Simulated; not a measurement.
# Sm3Ge4Li4, r2SCAN: a self-consistent calculation at fixed positions

Program: an electronic-structure code (development build), plane waves with its own PAW datasets. The cell is strained, with displaced atoms. It was generated, and needn't be a real material.

## Input

Lengths are in Å, energies in eV and positions fractional. Keys for the starting density, mixing and convergence are left out.

```yaml
crystal:
  lattice:
    - [0.069449, 7.053805, 0.155217]
    - [4.522099, 0.044788, 0.00114]
    - [2.293879, 3.382979, -7.283487]
  atoms:
    - { symbol: Sm, position: [0.004696, 0.998295, 0.007858] }
    - { symbol: Sm, position: [0.378453, 0.86799, 0.259491] }
    - { symbol: Sm, position: [0.641744, 0.132865, 0.740968] }
    - { symbol: Ge, position: [0.685711, 0.504466, 0.007366] }
    - { symbol: Ge, position: [0.325559, 0.506387, 0.996124] }
    - { symbol: Ge, position: [0.216144, 0.191685, 0.573043] }
    - { symbol: Ge, position: [0.78824, 0.815377, 0.425052] }
    - { symbol: Li, position: [0.630184, 0.309956, 0.361921] }
    - { symbol: Li, position: [0.029598, 0.303055, 0.344698] }
    - { symbol: Li, position: [0.371135, 0.688802, 0.645997] }
    - { symbol: Li, position: [0.981668, 0.667037, 0.652375] }
kpoints:
  mp_grid: { grid: [3, 4, 3], shift: [0.0, 0.5, 0.0] }
magnetization:
  spin_polarized: false
scf:
  occupations: { method: fermi_dirac }
  lower_state_search: standard
hamiltonian:
  pseudopotentials: { kind: paw }
  xc: r2scan
basis:
  ecutwfc: 500
```

## Result

- Free energy: -42798.6367 eV per cell, -3890.7852 eV per atom (its zero depends on the PAW datasets)
- Energy extrapolated to zero smearing: -42798.3576 eV per cell
- Valence electrons: 116
- k-points at the start of the run: 18
- Spin: not polarised

Electrons near each atom are the smooth valence density's integral over a sphere (radii in Å: Sm 1.40, Ge 1.40, Li 1.40). The spheres may overlap, only waves up to 11 Å⁻¹ are summed, and the values aren't ionic charges.

| Atom | Electrons |
|---|---|
| Sm 1 | 13.64 |
| Sm 2 | 13.66 |
| Sm 3 | 13.65 |
| Ge 4 | 12.97 |
| Ge 5 | 12.97 |
| Ge 6 | 12.91 |
| Ge 7 | 12.93 |
| Li 8 | 2.86 |
| Li 9 | 2.83 |
| Li 10 | 2.83 |
| Li 11 | 2.80 |

Long-wave Fourier components of the smooth valence density, as its integral over the cell times exp(-iG·r), in electrons:

| h k l | d, Å | Re | Im |
|---|---|---|---|
| 0 0 1 | 7.356 | 8.66 | -1.07 |
| 1 0 0 | 6.469 | -8.33 | 0.90 |
| 1 0 1 | 6.248 | -7.60 | 0.52 |
| 0 1 1 | 4.322 | 1.53 | 0.31 |
| 0 1 0 | 4.322 | 8.97 | 0.50 |
| 1 0 -1 | 4.112 | 0.70 | -0.23 |
| 1 0 2 | 3.944 | 1.07 | -1.83 |
| 1 1 1 | 3.840 | 17.3 | -0.74 |
| 1 -1 0 | 3.772 | 17.5 | 1.19 |
| 0 0 2 | 3.678 | 21.9 | -1.24 |
| 2 0 1 | 3.524 | 30.4 | -2.61 |
| 1 1 0 | 3.438 | 4.88 | -0.43 |
| 1 -1 -1 | 3.389 | 1.53 | 0.49 |
| 1 1 2 | 3.371 | -0.47 | -0.97 |

This state isn't known to be the ground state.
